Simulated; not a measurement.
# F12Na2Mn2Rb4, PBE: a self-consistent calculation at fixed positions

Program: an electronic-structure code (development build), plane waves with its own PAW datasets. The cell is a slab in vacuum. It was generated, and needn't be a real material.

## Input

Lengths are in Å, energies in eV and positions fractional. Keys for the starting density, mixing and convergence are left out.

```yaml
crystal:
  lattice:
    - [6.126883, 0.0, 0.0]
    - [3.037432, -5.334646, 0.0]
    - [0.0, 0.0, 19.013061]
  atoms:
    - { symbol: F, position: [0.398562, 0.990898, 0.162573] }
    - { symbol: F, position: [0.75983, 0.288791, 0.41483] }
    - { symbol: F, position: [0.958007, 0.390828, 0.147547] }
    - { symbol: F, position: [0.316694, 0.747343, 0.421239] }
    - { symbol: F, position: [0.826245, 0.281604, 0.037076] }
    - { symbol: F, position: [0.16056, 0.623944, 0.29742] }
    - { symbol: F, position: [0.268233, 0.840425, 0.046026] }
    - { symbol: F, position: [0.566755, 0.204457, 0.298999] }
    - { symbol: F, position: [0.254443, 0.27445, 0.040165] }
    - { symbol: F, position: [0.626583, 0.587859, 0.303214] }
    - { symbol: F, position: [0.986284, 0.984193, 0.162002] }
    - { symbol: F, position: [0.307073, 0.294083, 0.419883] }
    - { symbol: Na, position: [0.765624, 0.815693, 0.233842] }
    - { symbol: Na, position: [0.119217, 0.126389, 0.502696] }
    - { symbol: Mn, position: [0.1388, 0.129693, 0.0974] }
    - { symbol: Mn, position: [0.450582, 0.448495, 0.356118] }
    - { symbol: Rb, position: [0.482325, 0.462011, 0.167113] }
    - { symbol: Rb, position: [0.733918, 0.821446, 0.422183] }
    - { symbol: Rb, position: [0.760294, 0.805858, 0.029433] }
    - { symbol: Rb, position: [0.094858, 0.134738, 0.307793] }
kpoints:
  mp_grid: { grid: [4, 4, 1], shift: [0.0, 0.5, 0.0] }
magnetization:
  spin_polarized: false
scf:
  occupations: { method: fermi_dirac }
  lower_state_search: "off"
hamiltonian:
  pseudopotentials: { kind: paw }
  xc: pbe
basis:
  ecutwfc: 420
```

## Result

- Free energy: -33554.2094 eV per cell, -1677.7105 eV per atom (its zero depends on the PAW datasets)
- Energy extrapolated to zero smearing: -33553.8133 eV per cell
- Valence electrons: 168
- k-points at the start of the run: 8
- Spin: not polarised

Electrons near each atom are the smooth valence density's integral over a sphere (radii in Å: F 0.96, Na 1.40, Mn 1.40, Rb 1.40). The spheres may overlap, only waves up to 11 Å⁻¹ are summed, and the values aren't ionic charges.

| Atom | Electrons |
|---|---|
| F 1 | 6.72 |
| F 2 | 6.69 |
| F 3 | 6.77 |
| F 4 | 6.68 |
| F 5 | 6.65 |
| F 6 | 6.70 |
| F 7 | 6.70 |
| F 8 | 6.80 |
| F 9 | 6.72 |
| F 10 | 6.71 |
| F 11 | 6.69 |
| F 12 | 6.69 |
| Na 13 | 8.23 |
| Na 14 | 8.13 |
| Mn 15 | 16.31 |
| Mn 16 | 15.67 |
| Rb 17 | 7.46 |
| Rb 18 | 7.45 |
| Rb 19 | 7.43 |
| Rb 20 | 7.47 |

Long-wave Fourier components of the smooth valence density, as the integral over the cell of the density times exp(-iG·r), in electrons:

| h k l | d, Å | Re | Im |
|---|---|---|---|
| 0 0 1 | 19.013 | 4.30 | -103 |
| 0 0 2 | 9.507 | 7.50 | 1.48 |
| 0 0 3 | 6.338 | 13.1 | -44.1 |
| 0 1 0 | 5.335 | 5.53 | -21.2 |
| 1 0 0 | 5.324 | -0.93 | -15.3 |
| 1 1 0 | 5.302 | 9.56 | -18.0 |
| 0 1 1 | 5.136 | 6.35 | 1.73 |
| 0 1 -1 | 5.136 | 24.0 | -4.95 |
| 1 0 1 | 5.127 | 12.2 | 6.12 |
| 1 0 -1 | 5.127 | 22.5 | -8.39 |
| 1 1 1 | 5.107 | -14.0 | -24.6 |
| 1 1 -1 | 5.107 | -8.44 | -6.69 |
| 0 0 4 | 4.753 | -12.0 | -13.8 |
| 0 1 2 | 4.652 | 7.00 | -37.9 |

This state isn't known to be the ground state. Spin polarisation was switched off, and a magnetic state may lie much lower.
